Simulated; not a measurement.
# CuCoP2O7, a composed functional: a self-consistent calculation at fixed positions

Program: an electronic-structure code (development build), plane waves with its own PAW datasets. The cell is strained, with displaced atoms. It was generated, and needn't be a real material.

## Input

Lengths are in Å, energies in eV and positions fractional. Keys for the starting density, mixing and convergence are left out.

```yaml
crystal:
  lattice:
    - [1.747286, -4.074547, -0.08558]
    - [2.728265, 2.14693, 4.200168]
    - [-2.664284, -1.959506, 4.080922]
  atoms:
    - { symbol: Cu, position: [0.709239, 0.928308, 0.525955] }
    - { symbol: Co, position: [0.726713, 0.289559, 0.909665] }
    - { symbol: P, position: [0.299268, 0.40977, 0.423356] }
    - { symbol: P, position: [0.132963, 0.796373, 0.01736] }
    - { symbol: O, position: [0.999042, 0.243449, 0.586255] }
    - { symbol: O, position: [0.479567, 0.269124, 0.267195] }
    - { symbol: O, position: [0.509138, 0.5331, 0.579934] }
    - { symbol: O, position: [0.217096, 0.53135, 0.151698] }
    - { symbol: O, position: [0.4551, 0.99108, 0.848793] }
    - { symbol: O, position: [0.973045, 0.654509, 0.870064] }
    - { symbol: O, position: [0.932427, 0.983654, 0.131793] }
kpoints:
  mp_grid: { grid: [4, 4, 4], shift: [0.0, 0.5, 0.5] }
magnetization:
  spin_polarized: false
scf:
  occupations: { method: cold, width: 0.0473 }
  lower_state_search: "off"
hamiltonian:
  pseudopotentials: { kind: paw }
  xc:
    exchange: { pbe: { weight: 1.0, kappa: 0.454, mu: 0.1516 } }
    correlation: pbe
basis:
  ecutwfc: 420
```

## Result

- Free energy: -17090.8071 eV per cell, -1553.7097 eV per atom (its zero depends on the PAW datasets)
- Energy extrapolated to zero smearing: -17090.8077 eV per cell
- Valence electrons: 88
- k-points at the start of the run: 32
- Spin: not polarised

Electrons near each atom are the smooth valence density's integral over a sphere (radii in Å: Cu 1.40, Co 1.39, P 1.39, O 0.95). The spheres may overlap, only waves up to 11 Å⁻¹ are summed, and the values aren't ionic charges.

| Atom | Electrons |
|---|---|
| Cu 1 | 18.42 |
| Co 2 | 16.56 |
| P 3 | 10.37 |
| P 4 | 9.51 |
| O 5 | 5.90 |
| O 6 | 5.93 |
| O 7 | 5.88 |
| O 8 | 6.03 |
| O 9 | 5.77 |
| O 10 | 6.08 |
| O 11 | 5.72 |

Long-wave Fourier components of the smooth valence density, as its integral over the cell times exp(-iG·r), in electrons:

| h k l | d, Å | Re | Im |
|---|---|---|---|
| 0 1 0 | 5.221 | 6.55 | -9.14 |
| 0 0 1 | 5.074 | -0.14 | 8.95 |
| 1 0 0 | 4.299 | -4.48 | 21.6 |
| 0 1 1 | 4.137 | -8.17 | -4.58 |
| 1 -1 0 | 3.727 | -6.67 | 11.0 |
| 1 0 1 | 3.594 | -4.21 | -6.06 |
| 0 1 -1 | 3.286 | -9.46 | -8.74 |
| 1 0 -1 | 3.036 | 20.2 | -4.18 |
| 1 -1 -1 | 3.025 | -22.2 | -12.6 |
| 1 1 0 | 3.021 | 4.83 | 19.3 |
| 1 -1 1 | 2.983 | -18.5 | -35.7 |
| 1 1 1 | 2.939 | 26.0 | -3.81 |
| 0 2 0 | 2.611 | 3.69 | 12.7 |
| 0 2 1 | 2.570 | -11.9 | -11.6 |

This state isn't known to be the ground state.
